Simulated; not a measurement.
# Si8Li4Ca4, r2SCAN: a self-consistent calculation at fixed positions

Program: an electronic-structure code (development build), plane waves with its own PAW datasets. The cell is strained, with displaced atoms. It was generated, and needn't be a real material.

## Input

Lengths are in Å, energies in eV and positions fractional. Keys for the starting density, mixing and convergence are left out.

```yaml
crystal:
  lattice:
    - [7.858592, 0.015069, 0.001195]
    - [0.007176, 3.76757, -0.001893]
    - [0.001601, -0.005326, 10.59147]
  atoms:
    - { symbol: Si, position: [0.230254, 0.237516, 0.417279] }
    - { symbol: Si, position: [0.249492, 0.725356, 0.950015] }
    - { symbol: Si, position: [0.728038, 0.266731, 0.047756] }
    - { symbol: Si, position: [0.740451, 0.765549, 0.528345] }
    - { symbol: Li, position: [0.01842, 0.244231, 0.602943] }
    - { symbol: Li, position: [0.517196, 0.726833, 0.124526] }
    - { symbol: Li, position: [0.474832, 0.277, 0.867244] }
    - { symbol: Li, position: [0.005535, 0.775089, 0.381173] }
    - { symbol: Si, position: [0.646131, 0.191496, 0.68071] }
    - { symbol: Si, position: [0.848132, 0.772341, 0.165542] }
    - { symbol: Si, position: [0.175073, 0.189272, 0.823462] }
    - { symbol: Si, position: [0.328882, 0.727281, 0.321294] }
    - { symbol: Ca, position: [0.133464, 0.273614, 0.144046] }
    - { symbol: Ca, position: [0.350947, 0.702545, 0.628384] }
    - { symbol: Ca, position: [0.62943, 0.172316, 0.359418] }
    - { symbol: Ca, position: [0.88215, 0.692083, 0.879827] }
kpoints:
  mp_grid: { grid: [3, 5, 2], shift: [0.0, 0.0, 0.5] }
magnetization:
  spin_polarized: false
scf:
  occupations: { method: fermi_dirac }
  lower_state_search: "off"
hamiltonian:
  pseudopotentials: { kind: paw }
  xc: r2scan
basis:
  ecutwfc: 500
```

## Result

- Free energy: -13224.3642 eV per cell, -826.5228 eV per atom (its zero depends on the PAW datasets)
- Energy extrapolated to zero smearing: -13224.2724 eV per cell
- Valence electrons: 84
- k-points at the start of the run: 15
- Spin: not polarised

Electrons near each atom are the smooth valence density's integral over a sphere (radii in Å: Si 1.40, Li 1.40, Ca 1.40). The spheres may overlap, only waves up to 11 Å⁻¹ are summed, and the values aren't ionic charges.

| Atom | Electrons |
|---|---|
| Si 1 | 3.59 |
| Si 2 | 3.42 |
| Si 3 | 3.36 |
| Si 4 | 3.29 |
| Li 5 | 2.70 |
| Li 6 | 2.86 |
| Li 7 | 2.94 |
| Li 8 | 2.91 |
| Si 9 | 3.19 |
| Si 10 | 3.37 |
| Si 11 | 3.44 |
| Si 12 | 3.56 |
| Ca 13 | 8.54 |
| Ca 14 | 8.47 |
| Ca 15 | 8.58 |
| Ca 16 | 8.52 |

Long-wave Fourier components of the smooth valence density, as the integral over the cell of the density times exp(-iG·r), in electrons:

| h k l | d, Å | Re | Im |
|---|---|---|---|
| 0 0 1 | 10.591 | 0.32 | -2.54 |
| 1 0 0 | 7.859 | 0.75 | -2.39 |
| 1 0 1 | 6.312 | 11.3 | 0.75 |
| 1 0 -1 | 6.310 | 8.95 | 1.45 |
| 0 0 2 | 5.296 | -0.62 | 1.48 |
| 1 0 2 | 4.392 | -7.83 | 2.73 |
| 1 0 -2 | 4.391 | 10.6 | 1.68 |
| 2 0 0 | 3.929 | -5.02 | -1.99 |
| 0 1 0 | 3.768 | -1.21 | 0.28 |
| 2 0 1 | 3.684 | -13.7 | 1.76 |
| 2 0 -1 | 3.684 | 15.7 | 1.40 |
| 0 1 -1 | 3.551 | 4.24 | 3.56 |
| 0 1 1 | 3.549 | -12.4 | -3.64 |
| 0 0 3 | 3.530 | -0.13 | 2.31 |

This state isn't known to be the ground state.
